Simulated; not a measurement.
# Ti4S4, r2SCAN: a self-consistent calculation at fixed positions

Program: an electronic-structure code (development build), plane waves with its own PAW datasets. The cell is a known structure type with other elements put in, at an estimated volume. It was generated, and needn't be a real material.

## Input

Lengths are in Å, energies in eV and positions fractional. Keys for the starting density, mixing and convergence are left out.

```yaml
crystal:
  lattice:
    - [1.667093, 2.887485, 0.0]
    - [-3.334186, 5.77497, 0.0]
    - [0.0, 0.0, 5.77493]
  atoms:
    - { symbol: Ti, position: [0.0, 0.0, 0.0], spin: 1.33 }
    - { symbol: Ti, position: [0.0, 0.5, 0.0], spin: 1.33 }
    - { symbol: Ti, position: [0.0, 0.0, 0.5], spin: 1.33 }
    - { symbol: Ti, position: [0.0, 0.5, 0.5], spin: 1.33 }
    - { symbol: S, position: [0.3333, 0.1667, 0.25], spin: 0.6 }
    - { symbol: S, position: [0.3333, 0.6667, 0.25], spin: 0.6 }
    - { symbol: S, position: [0.6666, 0.33335, 0.75], spin: 0.6 }
    - { symbol: S, position: [0.6666, 0.83335, 0.75], spin: 0.6 }
kpoints:
  mp_grid: { grid: [6, 3, 3], shift: [0.0, 0.0, 0.0] }
magnetization:
  spin_polarized: true
scf:
  occupations: { method: cold, width: 0.0282 }
hamiltonian:
  pseudopotentials: { kind: paw }
  xc: r2scan
basis:
  ecutwfc: 500
```

## Result

- Free energy: -13652.7114 eV per cell, -1706.5889 eV per atom (its zero depends on the PAW datasets)
- Valence electrons: 72
- Spin: collinear
- Total spin moment of the cell: about 0.3 μB

Electrons near each atom are the smooth valence density's integral over a sphere (radii in Å: Ti 1.40, S 1.32). The spheres may overlap, only waves up to 11 Å⁻¹ are summed, and the values aren't ionic charges. The spin moments are the program's own, from other spheres that don't overlap.

| Atom | Electrons | Spin moment, μB |
|---|---|---|
| Ti 1 | 11.39 | 0.04 |
| Ti 2 | 11.39 | 0.04 |
| Ti 3 | 11.39 | 0.04 |
| Ti 4 | 11.39 | 0.04 |
| S 5 | 5.83 | 0.00 |
| S 6 | 5.83 | 0.00 |
| S 7 | 5.83 | 0.00 |
| S 8 | 5.83 | 0.00 |

Long-wave Fourier components of the smooth valence density, as its integral over the cell times exp(-iG·r), in electrons:

| h k l | d, Å | Re | Im |
|---|---|---|---|
| 0 2 0 | 2.888 | 23.6 | 0.00 |
| 1 0 0 | 2.888 | 23.6 | 0.00 |
| 1 2 0 | 2.888 | 23.6 | 0.00 |
| 0 0 2 | 2.888 | 18.3 | 0.00 |
| 0 2 1 | 2.583 | -6.77 | 0.00 |
| 0 2 -1 | 2.583 | 6.77 | 0.00 |
| 1 0 1 | 2.583 | -6.77 | 0.00 |
| 1 0 -1 | 2.583 | 6.77 | 0.00 |
| 1 2 1 | 2.583 | 6.78 | 0.00 |
| 1 2 -1 | 2.583 | -6.78 | 0.00 |
| 0 2 2 | 2.042 | 21.5 | 0.00 |
| 0 2 -2 | 2.042 | 21.5 | 0.00 |
| 1 0 2 | 2.042 | 21.5 | 0.00 |
| 1 0 -2 | 2.042 | 21.5 | 0.00 |

This state isn't known to be the ground state.
